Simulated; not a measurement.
# W, r2SCAN: a self-consistent calculation at fixed positions

Program: an electronic-structure code (development build), plane waves with its own PAW datasets. The cell matches entry 9006505 of the Crystallography Open Database, at 1.032 times its volume per atom.

## Input

Lengths are in Å, energies in eV and positions fractional. Keys for the starting density, mixing and convergence are left out.

```yaml
crystal:
  lattice:
    - [-1.62391017, 1.62391017, 1.62391017]
    - [1.62391017, -1.62391017, 1.62391017]
    - [1.62391017, 1.62391017, -1.62391017]
  atoms:
    - { symbol: W, position: [0.0, 0.0, 0.0] }
kpoints:
  mp_grid: { grid: [8, 8, 8], shift: [0.0, 0.0, 0.0] }
magnetization:
  spin_polarized: false
scf:
  occupations: { method: fermi_dirac, width: 0.0568 }
  lower_state_search: "off"
hamiltonian:
  pseudopotentials: { kind: paw }
  xc: r2scan
basis:
  ecutwfc: 500
```

## Result

- Free energy: -10397.2228 eV per cell, -10397.2228 eV per atom (its zero depends on the PAW datasets)
- Energy extrapolated to zero smearing: -10397.2226 eV per cell
- Valence electrons: 14
- k-points at the start of the run: 29
- Spin: not polarised

Electrons near each atom are the smooth valence density's integral over a sphere (radii in Å: W 1.40). The spheres may overlap, only waves up to 11 Å⁻¹ are summed, and the values aren't ionic charges.

| Atom | Electrons |
|---|---|
| W 1 | 12.45 |

Long-wave Fourier components of the smooth valence density, as its integral over the cell times exp(-iG·r), in electrons:

| h k l | d, Å | Re | Im |
|---|---|---|---|
| 0 0 1 | 2.297 | 4.98 | 0.00 |
| 0 1 0 | 2.297 | 4.98 | 0.00 |
| 0 1 -1 | 2.297 | 4.98 | 0.00 |
| 1 0 0 | 2.297 | 4.98 | 0.00 |
| 1 0 -1 | 2.297 | 4.98 | 0.00 |
| 1 -1 0 | 2.297 | 4.98 | 0.00 |
| 1 1 -1 | 1.624 | 2.30 | 0.00 |
| 1 -1 1 | 1.624 | 2.30 | 0.00 |
| 1 -1 -1 | 1.624 | 2.30 | 0.00 |
| 0 1 1 | 1.326 | 1.16 | 0.00 |
| 0 1 -2 | 1.326 | 1.16 | 0.00 |
| 0 2 -1 | 1.326 | 1.16 | 0.00 |
| 1 0 1 | 1.326 | 1.16 | 0.00 |
| 1 0 -2 | 1.326 | 1.16 | 0.00 |

This state isn't known to be the ground state.
